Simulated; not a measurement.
# F11Hf2VNa, r2SCAN: a self-consistent calculation at fixed positions

Program: an electronic-structure code (development build), plane waves with its own PAW datasets. The cell is strained, with displaced atoms. It was generated, and needn't be a real material.

## Input

Lengths are in Å, energies in eV and positions fractional. Keys for the starting density, mixing and convergence are left out.

```yaml
crystal:
  lattice:
    - [4.409111, 3.331146, 0.079653]
    - [4.484258, -3.432376, -0.060629]
    - [3.309748, -0.182025, -6.665379]
  atoms:
    - { symbol: F, position: [0.261394, 0.267294, 0.903958] }
    - { symbol: F, position: [0.750681, 0.741055, 0.096428] }
    - { symbol: Hf, position: [0.504483, 0.479774, 0.759318] }
    - { symbol: Hf, position: [0.49358, 0.491718, 0.230488] }
    - { symbol: V, position: [0.982803, 0.0057, 0.501048] }
    - { symbol: F, position: [0.512392, 0.488037, 0.493402] }
    - { symbol: F, position: [0.220113, 0.765579, 0.704764] }
    - { symbol: F, position: [0.191839, 0.772558, 0.304307] }
    - { symbol: F, position: [0.786046, 0.198345, 0.317579] }
    - { symbol: F, position: [0.813512, 0.219586, 0.696296] }
    - { symbol: F, position: [0.318473, 0.677595, 0.000829] }
    - { symbol: F, position: [0.682172, 0.334204, 0.986439] }
    - { symbol: Na, position: [0.961513, 0.995165, 0.998724] }
    - { symbol: F, position: [0.250732, 0.25797, 0.340904] }
    - { symbol: F, position: [0.74223, 0.758001, 0.634094] }
kpoints:
  mp_grid: { grid: [4, 4, 3], shift: [0.0, 0.0, 0.5] }
magnetization:
  spin_polarized: false
scf:
  occupations: { method: fermi_dirac, width: 0.0127 }
  lower_state_search: "off"
hamiltonian:
  pseudopotentials: { kind: paw }
  xc: r2scan
basis:
  ecutwfc: 500
```

## Result

- Free energy: -44799.0568 eV per cell, -2986.6038 eV per atom (its zero depends on the PAW datasets)
- Energy extrapolated to zero smearing: -44799.0489 eV per cell
- Valence electrons: 151
- k-points at the start of the run: 26
- Spin: not polarised

Electrons near each atom are the smooth valence density's integral over a sphere (radii in Å: F 0.96, Hf 1.40, V 1.40, Na 1.40). The spheres may overlap, only waves up to 11 Å⁻¹ are summed, and the values aren't ionic charges.

| Atom | Electrons |
|---|---|
| F 1 | 6.85 |
| F 2 | 6.80 |
| Hf 3 | 24.91 |
| Hf 4 | 24.57 |
| V 5 | 12.51 |
| F 6 | 6.89 |
| F 7 | 6.82 |
| F 8 | 6.77 |
| F 9 | 6.84 |
| F 10 | 6.82 |
| F 11 | 6.81 |
| F 12 | 6.84 |
| Na 13 | 8.77 |
| F 14 | 6.83 |
| F 15 | 6.80 |

Long-wave Fourier components of the smooth valence density, as its integral over the cell times exp(-iG·r), in electrons:

| h k l | d, Å | Re | Im |
|---|---|---|---|
| 0 0 1 | 6.668 | 1.55 | 0.21 |
| 0 1 0 | 5.159 | -33.8 | -3.74 |
| 1 0 0 | 5.152 | -30.4 | 3.16 |
| 0 1 1 | 4.906 | -9.54 | 0.45 |
| 1 0 1 | 4.693 | -12.7 | -1.85 |
| 1 1 1 | 4.381 | -2.13 | 2.70 |
| 1 1 0 | 3.987 | 74.6 | 8.38 |
| 1 0 -1 | 3.653 | -3.32 | -0.87 |
| 0 1 -1 | 3.567 | -7.12 | 1.36 |
| 1 1 2 | 3.404 | -25.0 | -1.21 |
| 1 -1 0 | 3.379 | 53.9 | 1.09 |
| 0 0 2 | 3.334 | -19.7 | -0.20 |
| 0 1 2 | 3.324 | 59.9 | 4.90 |
| 1 0 2 | 3.192 | 54.7 | 7.48 |

This state isn't known to be the ground state.
